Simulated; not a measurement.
# Lu2O6B2, a composed functional: a self-consistent calculation at fixed positions

Program: an electronic-structure code (development build), plane waves with its own PAW datasets. The cell is a slab in vacuum. It was generated, and needn't be a real material.

## Input

Lengths are in Å, energies in eV and positions fractional. Keys for the starting density, mixing and convergence are left out.

```yaml
crystal:
  lattice:
    - [5.080268, 0.0, 0.0]
    - [2.629453, 4.360377, 0.0]
    - [0.0, 0.0, 14.74148]
  atoms:
    - { symbol: Lu, position: [0.973269, 0.954087, 0.051596] }
    - { symbol: Lu, position: [0.309187, 0.290216, 0.220359] }
    - { symbol: O, position: [0.684952, 0.213936, 0.325382] }
    - { symbol: O, position: [0.956286, 0.638248, 0.331532] }
    - { symbol: O, position: [0.240318, 0.93134, 0.326584] }
    - { symbol: O, position: [0.902283, 0.328975, 0.143454] }
    - { symbol: O, position: [0.646591, 0.900703, 0.131979] }
    - { symbol: O, position: [0.345905, 0.624749, 0.137571] }
    - { symbol: B, position: [0.963183, 0.949946, 0.335513] }
    - { symbol: B, position: [0.638954, 0.594387, 0.143324] }
kpoints:
  mp_grid: { grid: [4, 4, 1], shift: [0.0, 0.0, 0.0] }
magnetization:
  spin_polarized: false
scf:
  occupations: { method: fermi_dirac }
  lower_state_search: "off"
hamiltonian:
  pseudopotentials: { kind: paw }
  xc: { exchange: r2scan, correlation: pbe }
basis:
  ecutwfc: 500
```

## Result

- Free energy: -33214.0033 eV per cell, -3321.4003 eV per atom (its zero depends on the PAW datasets)
- Energy extrapolated to zero smearing: -33213.9258 eV per cell
- Valence electrons: 92
- k-points at the start of the run: 10
- Spin: not polarised

Electrons near each atom are the smooth valence density's integral over a sphere (radii in Å: Lu 1.40, O 0.95, B 1.15). The spheres may overlap, only waves up to 11 Å⁻¹ are summed, and the values aren't ionic charges.

| Atom | Electrons |
|---|---|
| Lu 1 | 22.76 |
| Lu 2 | 22.79 |
| O 3 | 5.79 |
| O 4 | 5.56 |
| O 5 | 5.75 |
| O 6 | 5.99 |
| O 7 | 5.80 |
| O 8 | 5.93 |
| B 9 | 4.67 |
| B 10 | 4.66 |

Long-wave Fourier components of the smooth valence density, as its integral over the cell times exp(-iG·r), in electrons:

| h k l | d, Å | Re | Im |
|---|---|---|---|
| 0 0 1 | 14.742 | 30.8 | -65.9 |
| 0 0 2 | 7.371 | -17.4 | -24.8 |
| 0 0 3 | 4.914 | 3.25 | -7.29 |
| 1 1 0 | 4.429 | 6.49 | 18.6 |
| 0 1 0 | 4.360 | 15.0 | -9.06 |
| 1 0 0 | 4.351 | 14.4 | -9.75 |
| 1 1 1 | 4.241 | 25.5 | 12.7 |
| 1 1 -1 | 4.241 | -0.08 | 0.84 |
| 0 1 1 | 4.181 | -0.34 | 0.85 |
| 0 1 -1 | 4.181 | 26.9 | 5.26 |
| 1 0 1 | 4.173 | -0.11 | 0.42 |
| 1 0 -1 | 4.173 | 25.3 | 3.05 |
| 1 1 2 | 3.796 | 28.8 | -6.39 |
| 1 1 -2 | 3.796 | 21.9 | -0.91 |

This state isn't known to be the ground state.
